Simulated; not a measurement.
# C7H4N2, PBE: a self-consistent calculation at fixed positions

Program: an electronic-structure code (development build), plane waves with its own PAW datasets. The cell is a crystal's, with a point defect. It was generated, and needn't be a real material.

## Input

Lengths are in Å, energies in eV and positions fractional. Keys for the starting density, mixing and convergence are left out.

```yaml
crystal:
  lattice:
    - [3.809594, -0.021034, 0.019749]
    - [-0.918879, 6.389878, 0.015897]
    - [-0.304467, -3.042328, 6.655104]
  atoms:
    - { symbol: C, position: [0.374964, 0.411756, 0.294615] }
    - { symbol: C, position: [0.620508, 0.591064, 0.705381] }
    - { symbol: C, position: [0.264308, 0.321575, 0.104442] }
    - { symbol: C, position: [0.36008, 0.650145, 0.429594] }
    - { symbol: C, position: [0.63149, 0.371038, 0.586981] }
    - { symbol: H, position: [0.256011, 0.74078, 0.3524] }
    - { symbol: H, position: [0.745712, 0.261477, 0.653776] }
    - { symbol: C, position: [0.484217, 0.723024, 0.62884] }
    - { symbol: C, position: [0.554652, 0.285437, 0.371403] }
    - { symbol: H, position: [0.47551, 0.901361, 0.707213] }
    - { symbol: H, position: [0.520813, 0.079707, 0.295241] }
    - { symbol: "N", position: [0.132132, 0.226546, 0.914815] }
    - { symbol: "N", position: [0.878054, 0.782028, 0.083919] }
kpoints:
  mp_grid: { grid: [5, 3, 3], shift: [0.0, 0.5, 0.0] }
magnetization:
  spin_polarized: false
scf:
  occupations: { method: fermi_dirac }
  lower_state_search: "off"
hamiltonian:
  pseudopotentials: { kind: paw }
  xc: pbe
total_charge: -2
basis:
  ecutwfc: 420
```

## Result

- Free energy: -2572.9913 eV per cell, -197.9224 eV per atom (its zero depends on the PAW datasets)
- Energy extrapolated to zero smearing: -2572.8783 eV per cell
- Valence electrons: 44
- k-points at the start of the run: 23
- Spin: not polarised

Electrons near each atom are the smooth valence density's integral over a sphere (radii in Å: C 1.06, H 0.66, N 1.02). The spheres may overlap, only waves up to 11 Å⁻¹ are summed, and the values aren't ionic charges.

| Atom | Electrons |
|---|---|
| C 1 | 5.03 |
| C 2 | 4.57 |
| C 3 | 4.71 |
| C 4 | 4.68 |
| C 5 | 4.71 |
| H 6 | 0.90 |
| H 7 | 0.83 |
| C 8 | 4.89 |
| C 9 | 4.55 |
| H 10 | 0.92 |
| H 11 | 0.75 |
| N 12 | 4.96 |
| N 13 | 4.27 |

Long-wave Fourier components of the smooth valence density, as its integral over the cell times exp(-iG·r), in electrons:

| h k l | d, Å | Re | Im |
|---|---|---|---|
| 0 0 1 | 6.666 | -3.58 | -1.75 |
| 0 1 0 | 5.815 | -10.2 | -2.41 |
| 0 1 -1 | 5.701 | 8.96 | -3.15 |
| 1 0 0 | 3.747 | -9.44 | -2.28 |
| 0 1 1 | 3.692 | 3.22 | -1.83 |
| 0 1 -2 | 3.604 | -5.45 | -1.27 |
| 1 -1 0 | 3.439 | 10.1 | 1.04 |
| 1 0 -1 | 3.422 | 16.6 | -2.02 |
| 0 0 2 | 3.333 | 0.89 | -2.61 |
| 1 -1 1 | 3.260 | 5.34 | -0.25 |
| 0 2 -1 | 3.191 | -7.08 | 0.83 |
| 1 0 1 | 3.131 | 7.57 | -2.40 |
| 1 1 -1 | 3.017 | -22.7 | 0.62 |
| 1 1 0 | 2.923 | 2.09 | 0.71 |

This state isn't known to be the ground state.
